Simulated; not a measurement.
# Na2O2Pt, LDA: a self-consistent calculation at fixed positions

Program: an electronic-structure code (development build), plane waves with its own PAW datasets. The cell is a slab in vacuum. It was generated, and needn't be a real material.

## Input

Lengths are in Å, energies in eV and positions fractional. Keys for the starting density, mixing and convergence are left out.

```yaml
crystal:
  lattice:
    - [5.453715, 0.0, 0.0]
    - [1.859401, -4.103636, 0.0]
    - [0.0, 0.0, 20.6827923]
  atoms:
    - { symbol: Na, position: [0.48108, 0.264298, 0.5508699] }
    - { symbol: Na, position: [0.632593, 0.666051, 0.45948135] }
    - { symbol: O, position: [0.459028, 0.813679, 0.543618] }
    - { symbol: O, position: [0.723016, 0.120684, 0.4491301] }
    - { symbol: Pt, position: [0.079338, 0.93418, 0.50547974] }
kpoints:
  mp_grid: { grid: [4, 5, 1], shift: [0.5, 0.0, 0.0] }
magnetization:
  spin_polarized: false
scf:
  occupations: { method: fermi_dirac }
hamiltonian:
  pseudopotentials: { kind: paw }
  xc: lda
basis:
  ecutwfc: 420
```

## Result

- Free energy: -16285.0635 eV per cell, -3257.0127 eV per atom (its zero depends on the PAW datasets)
- Energy extrapolated to zero smearing: -16284.9366 eV per cell
- Valence electrons: 48
- k-points at the start of the run: 10
- Spin: not polarised

Electrons near each atom are the smooth valence density's integral over a sphere (radii in Å: Na 1.40, O 0.95, Pt 1.40). The spheres may overlap, only waves up to 11 Å⁻¹ are summed, and the values aren't ionic charges.

| Atom | Electrons |
|---|---|
| Na 1 | 8.44 |
| Na 2 | 8.65 |
| O 3 | 5.51 |
| O 4 | 5.41 |
| Pt 5 | 16.72 |

Long-wave Fourier components of the smooth valence density, as its integral over the cell times exp(-iG·r), in electrons:

| h k l | d, Å | Re | Im |
|---|---|---|---|
| 0 0 1 | 20.683 | -46.3 | 0.88 |
| 0 0 2 | 10.341 | 41.4 | -1.65 |
| 0 0 3 | 6.894 | -34.1 | 2.24 |
| 0 0 4 | 5.171 | 25.4 | -2.57 |
| 1 0 0 | 4.968 | -6.17 | 1.79 |
| 1 0 1 | 4.830 | 9.44 | -3.25 |
| 1 0 -1 | 4.830 | 1.41 | 0.32 |
| 1 0 2 | 4.478 | -10.8 | 3.80 |
| 1 0 -2 | 4.478 | 4.26 | -2.77 |
| 0 0 5 | 4.137 | -16.3 | 2.62 |
| 0 1 0 | 4.104 | 13.8 | 5.70 |
| 1 1 0 | 4.103 | 13.1 | -1.65 |
| 1 0 3 | 4.030 | 10.3 | -3.38 |
| 1 0 -3 | 4.030 | -10.1 | 5.15 |

This state isn't known to be the ground state.
